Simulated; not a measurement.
# Pb2Bi2Cl2O4, a composed functional: a self-consistent calculation at fixed positions

Program: an electronic-structure code (development build), plane waves with its own PAW datasets. The cell matches entry 9012425 of the Crystallography Open Database, at 0.983 times its volume per atom.

## Input

Lengths are in Å, energies in eV and positions fractional. Keys for the starting density, mixing and convergence are left out.

```yaml
crystal:
  lattice:
    - [-5.594574, 0.0, 0.0]
    - [0.0, -5.542874, 0.0]
    - [2.797287, 0.0, 6.1767]
  atoms:
    - { symbol: Pb, position: [0.385, 0.75, 0.77] }
    - { symbol: Pb, position: [0.615, 0.25, 0.23] }
    - { symbol: Bi, position: [0.09, 0.75, 0.18] }
    - { symbol: Bi, position: [0.91, 0.25, 0.82] }
    - { symbol: Cl, position: [0.75, 0.75, 0.5] }
    - { symbol: Cl, position: [0.25, 0.25, 0.5] }
    - { symbol: O, position: [0.75, 0.0, 0.0] }
    - { symbol: O, position: [0.25, 0.5, 0.0] }
    - { symbol: O, position: [0.25, 0.0, 0.0] }
    - { symbol: O, position: [0.75, 0.5, 0.0] }
kpoints:
  mp_grid: { grid: [4, 3, 3], shift: [0.5, 0.0, 0.0] }
magnetization:
  spin_polarized: false
scf:
  occupations: { method: gaussian, width: 0.0145 }
  lower_state_search: "off"
hamiltonian:
  pseudopotentials: { kind: paw }
  xc: { exchange: { b88: 0.33, pbe: 0.67 }, correlation: pbe }
basis:
  ecutwfc: 420
```

## Result

- Free energy: -53099.4101 eV per cell, -5309.9410 eV per atom (its zero depends on the PAW datasets)
- Energy extrapolated to zero smearing: -53099.4101 eV per cell
- Valence electrons: 96
- k-points at the start of the run: 12
- Spin: not polarised

Electrons near each atom are the smooth valence density's integral over a sphere (radii in Å: Pb 1.40, Bi 1.40, Cl 1.28, O 0.95). The spheres may overlap, only waves up to 11 Å⁻¹ are summed, and the values aren't ionic charges.

| Atom | Electrons |
|---|---|
| Pb 1 | 11.87 |
| Pb 2 | 11.87 |
| Bi 3 | 12.71 |
| Bi 4 | 12.71 |
| Cl 5 | 6.20 |
| Cl 6 | 6.20 |
| O 7 | 5.64 |
| O 8 | 5.64 |
| O 9 | 5.64 |
| O 10 | 5.64 |

Long-wave Fourier components of the smooth valence density, as its integral over the cell times exp(-iG·r), in electrons:

| h k l | d, Å | Re | Im |
|---|---|---|---|
| 0 0 1 | 6.177 | 24.0 | 0.00 |
| 1 0 0 | 5.096 | 3.12 | 0.00 |
| 1 0 -1 | 5.096 | 3.12 | 0.00 |
| 0 1 1 | 4.125 | -0.71 | 0.00 |
| 0 1 -1 | 4.125 | 0.71 | 0.00 |
| 1 1 0 | 3.752 | 13.1 | 0.00 |
| 1 1 -1 | 3.752 | -13.1 | 0.00 |
| 1 -1 0 | 3.752 | -13.1 | 0.00 |
| 1 -1 -1 | 3.752 | 13.1 | 0.00 |
| 1 0 1 | 3.316 | 7.04 | 0.00 |
| 1 0 -2 | 3.316 | 7.04 | 0.00 |
| 0 0 2 | 3.088 | 0.50 | 0.00 |
| 1 1 1 | 2.846 | 32.8 | 0.00 |
| 1 1 -2 | 2.846 | -32.8 | 0.00 |

This state isn't known to be the ground state.
